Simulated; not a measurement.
# Mn2W2O8, r2SCAN: a self-consistent calculation at fixed positions

Program: an electronic-structure code (development build), plane waves with its own PAW datasets. The cell is a known structure type with other elements put in, then strained and with its atoms displaced. It was generated, and needn't be a real material.

## Input

Lengths are in Å, energies in eV and positions fractional. Keys for the starting density, mixing and convergence are left out.

```yaml
crystal:
  lattice:
    - [4.822072, -0.016138, 0.079326]
    - [-0.019458, 5.694572, 0.046041]
    - [0.083049, 0.039978, 5.012756]
  atoms:
    - { symbol: Mn, position: [0.498987, 0.719146, 0.29354] }
    - { symbol: Mn, position: [0.537011, 0.303605, 0.769254] }
    - { symbol: W, position: [0.023741, 0.165259, 0.235754] }
    - { symbol: W, position: [0.934668, 0.821168, 0.771198] }
    - { symbol: O, position: [0.255316, 0.102967, 0.553789] }
    - { symbol: O, position: [0.7714, 0.090392, 0.930813] }
    - { symbol: O, position: [0.792898, 0.924931, 0.45191] }
    - { symbol: O, position: [0.221421, 0.901221, 0.074164] }
    - { symbol: O, position: [0.240223, 0.421399, 0.089912] }
    - { symbol: O, position: [0.778251, 0.351031, 0.418975] }
    - { symbol: O, position: [0.680988, 0.614018, 0.901591] }
    - { symbol: O, position: [0.233178, 0.605891, 0.564722] }
kpoints:
  mp_grid: { grid: [4, 3, 4], shift: [0.5, 0.0, 0.5] }
magnetization:
  spin_polarized: false
scf:
  occupations: { method: fermi_dirac }
  lower_state_search: "off"
hamiltonian:
  pseudopotentials: { kind: paw }
  xc: r2scan
basis:
  ecutwfc: 500
```

## Result

- Free energy: -33147.8044 eV per cell, -2762.3170 eV per atom (its zero depends on the PAW datasets)
- Energy extrapolated to zero smearing: -33147.6300 eV per cell
- Valence electrons: 106
- k-points at the start of the run: 24
- Spin: not polarised

Electrons near each atom are the smooth valence density's integral over a sphere (radii in Å: Mn 1.40, W 1.40, O 0.95). The spheres may overlap, only waves up to 11 Å⁻¹ are summed, and the values aren't ionic charges.

| Atom | Electrons |
|---|---|
| Mn 1 | 14.42 |
| Mn 2 | 14.63 |
| W 3 | 13.22 |
| W 4 | 13.15 |
| O 5 | 5.68 |
| O 6 | 5.89 |
| O 7 | 5.88 |
| O 8 | 5.77 |
| O 9 | 5.66 |
| O 10 | 5.74 |
| O 11 | 5.79 |
| O 12 | 5.60 |

Long-wave Fourier components of the smooth valence density, as the integral over the cell of the density times exp(-iG·r), in electrons:

| h k l | d, Å | Re | Im |
|---|---|---|---|
| 0 1 0 | 5.694 | 5.36 | 0.27 |
| 0 0 1 | 5.010 | -0.97 | 0.10 |
| 1 0 0 | 4.820 | -2.75 | 4.48 |
| 0 1 1 | 3.792 | 3.96 | -4.07 |
| 0 1 -1 | 3.732 | -4.24 | 0.49 |
| 1 -1 0 | 3.692 | 15.8 | 4.35 |
| 1 1 0 | 3.666 | 16.6 | 0.43 |
| 1 0 1 | 3.533 | -8.17 | -2.16 |
| 1 0 -1 | 3.417 | 10.1 | 3.38 |
| 1 1 1 | 3.010 | -29.4 | 2.86 |
| 1 -1 1 | 2.993 | 32.9 | -0.80 |
| 1 -1 -1 | 2.951 | -25.9 | -5.22 |
| 1 1 -1 | 2.910 | 31.6 | 2.27 |
| 0 2 0 | 2.847 | -15.0 | 0.68 |

This state isn't known to be the ground state. Spin polarisation was switched off, and a magnetic state may lie much lower.
